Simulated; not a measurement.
# B6Rb2H6, a composed functional: a self-consistent calculation at fixed positions

Program: an electronic-structure code (development build), plane waves with its own PAW datasets. The cell is a known structure type with other elements put in, at an estimated volume. It was generated, and needn't be a real material.

## Input

Lengths are in Å, energies in eV and positions fractional. Keys for the starting density, mixing and convergence are left out.

```yaml
crystal:
  lattice:
    - [0.0, 4.540182, 4.540182]
    - [4.540182, 0.0, 4.540182]
    - [4.540182, 4.540182, 0.0]
  atoms:
    - { symbol: B, position: [0.8622, 0.1378, 0.1378] }
    - { symbol: B, position: [0.1378, 0.8622, 0.1378] }
    - { symbol: B, position: [0.1378, 0.8622, 0.8622] }
    - { symbol: B, position: [0.8622, 0.1378, 0.8622] }
    - { symbol: B, position: [0.1378, 0.1378, 0.8622] }
    - { symbol: B, position: [0.8622, 0.8622, 0.1378] }
    - { symbol: Rb, position: [0.25, 0.25, 0.25] }
    - { symbol: Rb, position: [0.75, 0.75, 0.75] }
    - { symbol: H, position: [0.7428, 0.2572, 0.2572] }
    - { symbol: H, position: [0.2572, 0.7428, 0.2572] }
    - { symbol: H, position: [0.2572, 0.7428, 0.7428] }
    - { symbol: H, position: [0.7428, 0.2572, 0.7428] }
    - { symbol: H, position: [0.2572, 0.2572, 0.7428] }
    - { symbol: H, position: [0.7428, 0.7428, 0.2572] }
kpoints:
  mp_grid: { grid: [4, 4, 4], shift: [0.0, 0.0, 0.0] }
magnetization:
  spin_polarized: false
scf:
  occupations: { method: fermi_dirac }
  lower_state_search: "off"
hamiltonian:
  pseudopotentials: { kind: paw }
  xc: { exchange: { slater: 0.67, rpw86: 0.33 }, correlation: lda }
basis:
  ecutwfc: 420
```

## Result

- Free energy: -7480.2436 eV per cell, -534.3031 eV per atom (its zero depends on the PAW datasets)
- Energy extrapolated to zero smearing: -7480.2436 eV per cell
- Valence electrons: 42
- k-points at the start of the run: 8
- Spin: not polarised

Electrons near each atom are the smooth valence density's integral over a sphere (radii in Å: B 1.15, Rb 1.40, H 0.66). The spheres may overlap, only waves up to 11 Å⁻¹ are summed, and the values aren't ionic charges.

| Atom | Electrons |
|---|---|
| B 1 | 3.62 |
| B 2 | 3.62 |
| B 3 | 3.62 |
| B 4 | 3.62 |
| B 5 | 3.62 |
| B 6 | 3.62 |
| Rb 7 | 7.45 |
| Rb 8 | 7.45 |
| H 9 | 0.87 |
| H 10 | 0.87 |
| H 11 | 0.87 |
| H 12 | 0.87 |
| H 13 | 0.87 |
| H 14 | 0.87 |

Long-wave Fourier components of the smooth valence density, as its integral over the cell times exp(-iG·r), in electrons:

| h k l | d, Å | Re | Im |
|---|---|---|---|
| 0 0 1 | 5.243 | 9.04 | 0.00 |
| 0 1 0 | 5.243 | 9.04 | 0.00 |
| 1 0 0 | 5.243 | 9.04 | 0.00 |
| 1 1 1 | 5.243 | 9.04 | 0.00 |
| 0 1 1 | 4.540 | -2.42 | 0.00 |
| 1 0 1 | 4.540 | -2.42 | 0.00 |
| 1 1 0 | 4.540 | -2.42 | 0.00 |
| 0 1 -1 | 3.210 | 9.67 | 0.00 |
| 1 0 -1 | 3.210 | 9.67 | 0.00 |
| 1 1 2 | 3.210 | 9.67 | 0.00 |
| 1 2 1 | 3.210 | 9.67 | 0.00 |
| 1 -1 0 | 3.210 | 9.67 | 0.00 |
| 2 1 1 | 3.210 | 9.67 | 0.00 |
| 0 1 2 | 2.738 | 1.07 | 0.00 |

This state isn't known to be the ground state.
